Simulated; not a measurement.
# BiRb2LaF6, PBE: a self-consistent calculation at fixed positions

Program: an electronic-structure code (development build), plane waves with its own PAW datasets. The cell is a known structure type with other elements put in, at an estimated volume. It was generated, and needn't be a real material.

## Input

Lengths are in Å, energies in eV and positions fractional. Keys for the starting density, mixing and convergence are left out.

```yaml
crystal:
  lattice:
    - [0.0, 4.624564, 4.624564]
    - [4.624564, 0.0, 4.624564]
    - [4.624564, 4.624564, 0.0]
  atoms:
    - { symbol: Bi, position: [0.0, 0.0, 0.0] }
    - { symbol: Rb, position: [0.25, 0.25, 0.25] }
    - { symbol: Rb, position: [0.75, 0.75, 0.75] }
    - { symbol: La, position: [0.5, 0.5, 0.5] }
    - { symbol: F, position: [0.76, 0.24, 0.24] }
    - { symbol: F, position: [0.24, 0.76, 0.24] }
    - { symbol: F, position: [0.24, 0.76, 0.76] }
    - { symbol: F, position: [0.76, 0.24, 0.76] }
    - { symbol: F, position: [0.24, 0.24, 0.76] }
    - { symbol: F, position: [0.76, 0.76, 0.24] }
kpoints:
  mp_grid: { grid: [4, 4, 4], shift: [0.0, 0.0, 0.0] }
magnetization:
  spin_polarized: false
scf:
  occupations: { method: fermi_dirac, width: 0.0155 }
  lower_state_search: "off"
hamiltonian:
  pseudopotentials: { kind: paw }
  xc: pbe
basis:
  ecutwfc: 420
```

## Result

- Free energy: -30038.5773 eV per cell, -3003.8577 eV per atom (its zero depends on the PAW datasets)
- Energy extrapolated to zero smearing: -30038.5725 eV per cell
- Valence electrons: 86
- k-points at the start of the run: 8
- Spin: not polarised

Electrons near each atom are the smooth valence density's integral over a sphere (radii in Å: Bi 1.40, Rb 1.40, La 1.40, F 0.96). The spheres may overlap, only waves up to 11 Å⁻¹ are summed, and the values aren't ionic charges.

| Atom | Electrons |
|---|---|
| Bi 1 | 12.86 |
| Rb 2 | 7.46 |
| Rb 3 | 7.46 |
| La 4 | 8.22 |
| F 5 | 6.71 |
| F 6 | 6.71 |
| F 7 | 6.71 |
| F 8 | 6.71 |
| F 9 | 6.71 |
| F 10 | 6.71 |

Long-wave Fourier components of the smooth valence density, as its integral over the cell times exp(-iG·r), in electrons:

| h k l | d, Å | Re | Im |
|---|---|---|---|
| 0 0 1 | 5.340 | 6.68 | 0.00 |
| 0 1 0 | 5.340 | 6.68 | 0.00 |
| 1 0 0 | 5.340 | 6.68 | 0.00 |
| 1 1 1 | 5.340 | 6.68 | 0.00 |
| 0 1 1 | 4.625 | 18.2 | 0.00 |
| 1 0 1 | 4.625 | 18.2 | 0.00 |
| 1 1 0 | 4.625 | 18.2 | 0.00 |
| 0 1 -1 | 3.270 | 11.1 | 0.00 |
| 1 0 -1 | 3.270 | 11.1 | 0.00 |
| 1 1 2 | 3.270 | 11.1 | 0.00 |
| 1 2 1 | 3.270 | 11.1 | 0.00 |
| 1 -1 0 | 3.270 | 11.1 | 0.00 |
| 2 1 1 | 3.270 | 11.1 | 0.00 |
| 0 1 2 | 2.789 | 2.99 | 0.00 |

This state isn't known to be the ground state.
